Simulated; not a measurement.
# Ce4Mo4Pb2, PBE: a self-consistent calculation at fixed positions

Program: an electronic-structure code (development build), plane waves with its own PAW datasets. The cell is a known structure type with other elements put in, at an estimated volume. It was generated, and needn't be a real material.

## Input

Lengths are in Å, energies in eV and positions fractional. Keys for the starting density, mixing and convergence are left out.

```yaml
crystal:
  lattice:
    - [8.059026, 0.0, 0.0]
    - [0.0, 8.059026, 0.0]
    - [0.0, 0.0, 3.938952]
  atoms:
    - { symbol: Ce, position: [0.1773, 0.6773, 0.5] }
    - { symbol: Ce, position: [0.3227, 0.1773, 0.5] }
    - { symbol: Ce, position: [0.8227, 0.3227, 0.5] }
    - { symbol: Ce, position: [0.6773, 0.8227, 0.5] }
    - { symbol: Mo, position: [0.376, 0.876, 0.0] }
    - { symbol: Mo, position: [0.124, 0.376, 0.0] }
    - { symbol: Mo, position: [0.624, 0.124, 0.0] }
    - { symbol: Mo, position: [0.876, 0.624, 0.0] }
    - { symbol: Pb, position: [0.0, 0.0, 0.0] }
    - { symbol: Pb, position: [0.5, 0.5, 0.0] }
kpoints:
  mp_grid: { grid: [3, 3, 5], shift: [0.5, 0.5, 0.5] }
magnetization:
  spin_polarized: false
scf:
  occupations: { method: fermi_dirac, width: 0.1178 }
  lower_state_search: "off"
hamiltonian:
  pseudopotentials: { kind: paw }
  xc: pbe
basis:
  ecutwfc: 420
```

## Result

- Free energy: -69936.5923 eV per cell, -6993.6592 eV per atom (its zero depends on the PAW datasets)
- Energy extrapolated to zero smearing: -69936.0431 eV per cell
- Valence electrons: 132
- k-points at the start of the run: 9
- Spin: not polarised

Electrons near each atom are the smooth valence density's integral over a sphere (radii in Å: Ce 1.40, Mo 1.40, Pb 1.40). The spheres may overlap, only waves up to 11 Å⁻¹ are summed, and the values aren't ionic charges.

| Atom | Electrons |
|---|---|
| Ce 1 | 9.42 |
| Ce 2 | 9.42 |
| Ce 3 | 9.42 |
| Ce 4 | 9.42 |
| Mo 5 | 12.54 |
| Mo 6 | 12.54 |
| Mo 7 | 12.54 |
| Mo 8 | 12.54 |
| Pb 9 | 12.07 |
| Pb 10 | 12.07 |

Long-wave Fourier components of the smooth valence density, as its integral over the cell times exp(-iG·r), in electrons:

| h k l | d, Å | Re | Im |
|---|---|---|---|
| 1 1 0 | 5.699 | -7.79 | 0.00 |
| 1 -1 0 | 5.699 | -7.79 | 0.00 |
| 0 2 0 | 4.029 | 3.17 | 0.00 |
| 2 0 0 | 4.029 | 3.17 | 0.00 |
| 0 0 1 | 3.939 | 31.4 | 0.00 |
| 1 2 0 | 3.604 | 8.69 | 0.00 |
| 1 -2 0 | 3.604 | -8.69 | 0.00 |
| 2 1 0 | 3.604 | -8.69 | 0.00 |
| 2 -1 0 | 3.604 | 8.69 | 0.00 |
| 1 1 1 | 3.240 | 3.37 | 0.00 |
| 1 1 -1 | 3.240 | 3.37 | 0.00 |
| 1 -1 1 | 3.240 | 3.37 | 0.00 |
| 1 -1 -1 | 3.240 | 3.37 | 0.00 |
| 2 2 0 | 2.849 | 20.5 | 0.00 |

This state isn't known to be the ground state.
